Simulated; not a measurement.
# I6Si2, Hartree-Fock: a self-consistent calculation at fixed positions

Program: an electronic-structure code (development build), plane waves with its own PAW datasets. The cell is strained, with displaced atoms. It was generated, and needn't be a real material.

## Input

Lengths are in Å, energies in eV and positions fractional. Keys for the starting density, mixing and convergence are left out.

```yaml
crystal:
  lattice:
    - [7.135138, 0.029019, 0.015713]
    - [-3.542437, 6.149265, -0.002936]
    - [-3.542956, 2.045953, 7.370239]
  atoms:
    - { symbol: I, position: [0.764324, 0.906505, 0.26631] }
    - { symbol: I, position: [0.084411, 0.578635, 0.262014] }
    - { symbol: I, position: [0.402855, 0.244191, 0.258907] }
    - { symbol: I, position: [0.252952, 0.102102, 0.740408] }
    - { symbol: I, position: [0.907846, 0.403202, 0.750658] }
    - { symbol: I, position: [0.597692, 0.761773, 0.747881] }
    - { symbol: Si, position: [0.050463, 0.943034, 0.162158] }
    - { symbol: Si, position: [0.946358, 0.054935, 0.838752] }
kpoints:
  mp_grid: { grid: [2, 2, 1], shift: [0, 0, 0] }
magnetization:
  spin_polarized: false
scf:
  occupations: { method: gaussian, width: 0.0801 }
hamiltonian:
  pseudopotentials: { kind: paw }
  xc: hf
basis:
  ecutwfc: 420
```

## Result

The hybrid ran on the mesh above. Its free energy and density were then corrected to a 3×3×3 mesh, by adding the change that a PBE run showed between the two meshes.

- Free energy: -45953.5111 eV per cell, -5744.1889 eV per atom (its zero depends on the PAW datasets)
- Valence electrons: 110
- k-points at the start of the run: 4
- Spin: not polarised

Electrons near each atom are the smooth valence density's integral over a sphere (radii in Å: I 1.40, Si 1.40). The spheres may overlap, only waves up to 11 Å⁻¹ are summed, and the values aren't ionic charges.

| Atom | Electrons |
|---|---|
| I 1 | 15.15 |
| I 2 | 15.12 |
| I 3 | 15.13 |
| I 4 | 15.11 |
| I 5 | 15.16 |
| I 6 | 15.15 |
| Si 7 | 3.48 |
| Si 8 | 3.54 |

Long-wave Fourier components of the smooth valence density, as its integral over the cell times exp(-iG·r), in electrons:

| h k l | d, Å | Re | Im |
|---|---|---|---|
| 0 0 1 | 7.376 | -1.32 | 0.09 |
| 1 0 0 | 5.975 | 7.06 | 0.61 |
| 0 1 0 | 5.935 | 5.65 | -2.07 |
| 1 -1 -1 | 5.924 | 5.61 | 1.11 |
| 1 0 -1 | 5.396 | 6.60 | 2.23 |
| 0 1 1 | 5.388 | 5.65 | 0.74 |
| 1 -1 0 | 5.385 | 7.62 | 0.71 |
| 1 0 1 | 4.136 | -2.01 | -1.32 |
| 0 1 -1 | 4.114 | -2.67 | -1.07 |
| 1 -1 -2 | 4.108 | -0.64 | 0.12 |
| 0 0 2 | 3.688 | -71.1 | 3.84 |
| 1 -1 1 | 3.598 | -2.30 | -0.79 |
| 0 1 2 | 3.598 | -1.96 | 1.01 |
| 1 0 -2 | 3.594 | 0.15 | -1.44 |

This state isn't known to be the ground state.
